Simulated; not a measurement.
# Y2As4Ag2, a composed functional: a self-consistent calculation at fixed positions

Program: an electronic-structure code (development build), plane waves with its own PAW datasets. The cell is a known structure type with other elements put in, at an estimated volume, with no exact symmetry. It was generated, and needn't be a real material.

## Input

Lengths are in Å, energies in eV and positions fractional. Keys for the starting density, mixing and convergence are left out.

```yaml
crystal:
  lattice:
    - [3.97138098, 0.00363561, -0.00135389]
    - [0.00363561, 3.97265915, -0.00348316]
    - [-0.00343974, -0.00885328, 10.10916169]
  atoms:
    - { symbol: "Y", position: [0.242652, 0.301224, 0.244729] }
    - { symbol: "Y", position: [0.802644, 0.682582, 0.776608] }
    - { symbol: As, position: [0.846926, 0.249861, 0.994218] }
    - { symbol: As, position: [0.254664, 0.736996, 0.013333] }
    - { symbol: As, position: [0.801962, 0.763885, 0.339485] }
    - { symbol: As, position: [0.200233, 0.26115, 0.65713] }
    - { symbol: Ag, position: [0.696095, 0.256277, 0.505174] }
    - { symbol: Ag, position: [0.210165, 0.734485, 0.520728] }
kpoints:
  mp_grid: { grid: [5, 5, 2], shift: [0.5, 0.5, 0.5] }
magnetization:
  spin_polarized: false
scf:
  occupations: { method: fermi_dirac }
  lower_state_search: "off"
hamiltonian:
  pseudopotentials: { kind: paw }
  xc:
    exchange: { pbe: { weight: 1.0, kappa: 0.576, mu: 0.2577 } }
    correlation: pbe
basis:
  ecutwfc: 420
```

## Result

- Free energy: -42433.9597 eV per cell, -5304.2450 eV per atom (its zero depends on the PAW datasets)
- Energy extrapolated to zero smearing: -42433.9272 eV per cell
- Valence electrons: 120
- k-points at the start of the run: 25
- Spin: not polarised

Electrons near each atom are the smooth valence density's integral over a sphere (radii in Å: Y 1.40, As 1.40, Ag 1.40). The spheres may overlap, only waves up to 11 Å⁻¹ are summed, and the values aren't ionic charges.

| Atom | Electrons |
|---|---|
| Y 1 | 8.92 |
| Y 2 | 8.98 |
| As 3 | 14.09 |
| As 4 | 14.07 |
| As 5 | 14.34 |
| As 6 | 14.58 |
| Ag 7 | 18.42 |
| Ag 8 | 18.52 |

Long-wave Fourier components of the smooth valence density, as its integral over the cell times exp(-iG·r), in electrons:

| h k l | d, Å | Re | Im |
|---|---|---|---|
| 0 0 1 | 10.109 | -21.2 | 1.97 |
| 0 0 2 | 5.055 | 30.9 | -4.53 |
| 0 1 0 | 3.973 | -7.86 | -0.36 |
| 1 0 0 | 3.971 | 15.1 | -2.88 |
| 0 1 -1 | 3.700 | -6.77 | 3.32 |
| 1 0 -1 | 3.697 | -1.96 | -2.92 |
| 1 0 1 | 3.696 | 9.71 | 1.49 |
| 0 1 1 | 3.695 | 7.64 | -1.15 |
| 0 0 3 | 3.370 | 12.9 | 6.44 |
| 0 1 -2 | 3.126 | 17.1 | -1.90 |
| 1 0 -2 | 3.124 | 24.4 | -1.95 |
| 1 0 2 | 3.122 | -25.0 | -0.90 |
| 0 1 2 | 3.121 | -14.6 | 0.81 |
| 1 1 0 | 2.811 | 12.6 | 5.07 |

This state isn't known to be the ground state.
